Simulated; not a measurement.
# SmBi, PBE: a self-consistent calculation at fixed positions

Program: an electronic-structure code (development build), plane waves with its own PAW datasets. The cell matches entry 9008715 of the Crystallography Open Database, at 0.972 times its volume per atom.

## Input

Lengths are in Å, energies in eV and positions fractional. Keys for the starting density, mixing and convergence are left out.

```yaml
crystal:
  lattice:
    - [0.0, 3.150799, 3.150799]
    - [3.150799, 0.0, 3.150799]
    - [3.150799, 3.150799, 0.0]
  atoms:
    - { symbol: Sm, position: [0.0, 0.0, 0.0] }
    - { symbol: Bi, position: [0.5, 0.5, 0.5] }
kpoints:
  mp_grid: { grid: [5, 5, 5], shift: [0.0, 0.0, 0.0] }
magnetization:
  spin_polarized: false
scf:
  occupations: { method: fermi_dirac }
  lower_state_search: "off"
hamiltonian:
  pseudopotentials: { kind: paw }
  xc: pbe
basis:
  ecutwfc: 420
```

## Result

- Free energy: -20638.2724 eV per cell, -10319.1362 eV per atom (its zero depends on the PAW datasets)
- Energy extrapolated to zero smearing: -20637.8583 eV per cell
- Valence electrons: 31
- k-points at the start of the run: 10
- Spin: not polarised

Electrons near each atom are the smooth valence density's integral over a sphere (radii in Å: Sm 1.40, Bi 1.40). The spheres may overlap, only waves up to 11 Å⁻¹ are summed, and the values aren't ionic charges.

| Atom | Electrons |
|---|---|
| Sm 1 | 13.71 |
| Bi 2 | 13.08 |

Long-wave Fourier components of the smooth valence density, as its integral over the cell times exp(-iG·r), in electrons:

| h k l | d, Å | Re | Im |
|---|---|---|---|
| 0 0 1 | 3.638 | 0.63 | 0.00 |
| 0 1 0 | 3.638 | 0.63 | 0.00 |
| 1 0 0 | 3.638 | 0.63 | 0.00 |
| 1 1 1 | 3.638 | 0.63 | 0.00 |
| 0 1 1 | 3.151 | 17.4 | 0.00 |
| 1 0 1 | 3.151 | 17.4 | 0.00 |
| 1 1 0 | 3.151 | 17.4 | 0.00 |
| 0 1 -1 | 2.228 | 11.3 | 0.00 |
| 1 0 -1 | 2.228 | 11.3 | 0.00 |
| 1 1 2 | 2.228 | 11.3 | 0.00 |
| 1 2 1 | 2.228 | 11.3 | 0.00 |
| 1 -1 0 | 2.228 | 11.3 | 0.00 |
| 2 1 1 | 2.228 | 11.3 | 0.00 |
| 0 1 2 | 1.900 | 0.81 | 0.00 |

This state isn't known to be the ground state.
